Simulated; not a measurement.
# RbNbO3, r2SCAN with spin-orbit coupling: a self-consistent calculation at fixed positions

Program: an electronic-structure code (development build), plane waves with its own PAW datasets. The cell matches entry 1568982 of the Crystallography Open Database, at 1.011 times its volume per atom.

## Input

Lengths are in Å, energies in eV and positions fractional. Keys for the starting density, mixing and convergence are left out.

```yaml
crystal:
  lattice:
    - [4.022901, 0.0, 0.0]
    - [0.0, 4.022901, 0.0]
    - [0.0, 0.0, 4.330444]
  atoms:
    - { symbol: Rb, position: [0.0, 0.0, 0.0] }
    - { symbol: Nb, position: [0.5, 0.5, 0.5251], spin: 1, spin_axis: [0.0, 0.0, 1.0] }
    - { symbol: O, position: [0.5, 0.5, 0.9509] }
    - { symbol: O, position: [0.5, 0.0, 0.4742] }
    - { symbol: O, position: [0.0, 0.5, 0.4742] }
kpoints:
  mp_grid: { grid: [5, 5, 4], shift: [0.0, 0.0, 0.5] }
magnetization:
  noncollinear: true
  spin_orbit: true
scf:
  occupations: { method: fermi_dirac }
hamiltonian:
  pseudopotentials: { kind: paw_fr }
  xc: r2scan
basis:
  ecutwfc: 500
```

## Result

- Free energy: -9543.5530 eV per cell, -1908.7106 eV per atom (its zero depends on the PAW datasets)
- Energy extrapolated to zero smearing: -9543.5530 eV per cell
- Valence electrons: 40
- k-points at the start of the run: 14
- Spin: spinor wavefunctions, with every site's spin moment under 0.01 μB

Electrons near each atom are the smooth valence density's integral over a sphere (radii in Å: Rb 1.40, Nb 1.40, O 0.95). The spheres may overlap, only waves up to 11 Å⁻¹ are summed, and the values aren't ionic charges.

| Atom | Electrons |
|---|---|
| Rb 1 | 7.56 |
| Nb 2 | 11.80 |
| O 3 | 5.74 |
| O 4 | 5.75 |
| O 5 | 5.75 |

Long-wave Fourier components of the smooth valence density, as the integral over the cell of the density times exp(-iG·r), in electrons:

| h k l | d, Å | Re | Im |
|---|---|---|---|
| 0 0 1 | 4.330 | -8.25 | 1.34 |
| 0 1 0 | 4.023 | -7.96 | 0.00 |
| 1 0 0 | 4.023 | -7.96 | 0.00 |
| 0 1 1 | 2.947 | 6.18 | -2.44 |
| 0 1 -1 | 2.947 | 6.18 | 2.44 |
| 1 0 1 | 2.947 | 6.18 | -2.44 |
| 1 0 -1 | 2.947 | 6.18 | 2.44 |
| 1 1 0 | 2.845 | 5.68 | 0.00 |
| 1 -1 0 | 2.845 | 5.68 | 0.00 |
| 1 1 1 | 2.377 | 8.91 | 3.18 |
| 1 1 -1 | 2.377 | 8.91 | -3.18 |
| 1 -1 1 | 2.377 | 8.91 | 3.18 |
| 1 -1 -1 | 2.377 | 8.91 | -3.18 |
| 0 0 2 | 2.165 | 15.5 | 2.84 |

This state isn't known to be the ground state.
